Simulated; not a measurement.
# S, r2SCAN: a self-consistent calculation at fixed positions

Program: an electronic-structure code (development build), plane waves with its own PAW datasets. The system is an isolated atom, molecule or cluster in a periodic box.

## Input

Lengths are in Å, energies in eV and positions fractional. Keys for the starting density, mixing and convergence are left out.

```yaml
crystal:
  lattice:
    - [9.253989, 0.0, 0.0]
    - [0.0, 9.126789, 0.0]
    - [0.0, 0.0, 8.87084]
  atoms:
    - { symbol: S, position: [0.5, 0.5, 0.5], spin: 2.0 }
kpoints:
  mp_grid: { grid: [1, 1, 1], shift: [0.0, 0.0, 0.0] }
magnetization:
  spin_polarized: true
scf:
  occupations: { method: fermi_dirac }
hamiltonian:
  pseudopotentials: { kind: paw }
  xc: r2scan
basis:
  ecutwfc: 500
```

## Result

- Free energy: -902.8620 eV per cell, -902.8620 eV per atom (its zero depends on the PAW datasets)
- Energy extrapolated to zero smearing: -902.8603 eV per cell
- Valence electrons: 6
- k-points at the start of the run: 1 (the crystal's symmetry wasn't imposed)
- Spin: collinear
- Total spin moment of the cell: about 2.0 μB

Electrons near each atom are the smooth valence density's integral over a sphere (radii in Å: S 1.32). The spheres may overlap, only waves up to 11 Å⁻¹ are summed, and the values aren't ionic charges. The spin moments are the program's own, from other spheres that don't overlap.

| Atom | Electrons | Spin moment, μB |
|---|---|---|
| S 1 | 4.71 | 2.00 |

Long-wave Fourier components of the smooth valence density, as its integral over the cell times exp(-iG·r), in electrons:

| h k l | d, Å | Re | Im |
|---|---|---|---|
| 1 0 0 | 9.254 | -5.45 | 0.00 |
| 0 1 0 | 9.127 | -5.44 | 0.00 |
| 0 0 1 | 8.871 | -5.40 | 0.00 |
| 1 1 0 | 6.498 | 4.88 | 0.00 |
| 1 -1 0 | 6.498 | 5.02 | 0.00 |
| 1 0 1 | 6.404 | 4.84 | 0.00 |
| 1 0 -1 | 6.404 | 4.99 | 0.00 |
| 0 1 1 | 6.361 | 4.82 | 0.00 |
| 0 1 -1 | 6.361 | 4.98 | 0.00 |
| 1 1 1 | 5.242 | -4.26 | 0.00 |
| 1 1 -1 | 5.242 | -4.54 | 0.00 |
| 1 -1 1 | 5.242 | -4.53 | 0.00 |
| 1 -1 -1 | 5.242 | -4.53 | 0.00 |
| 2 0 0 | 4.627 | 4.12 | 0.00 |

This state isn't known to be the ground state.
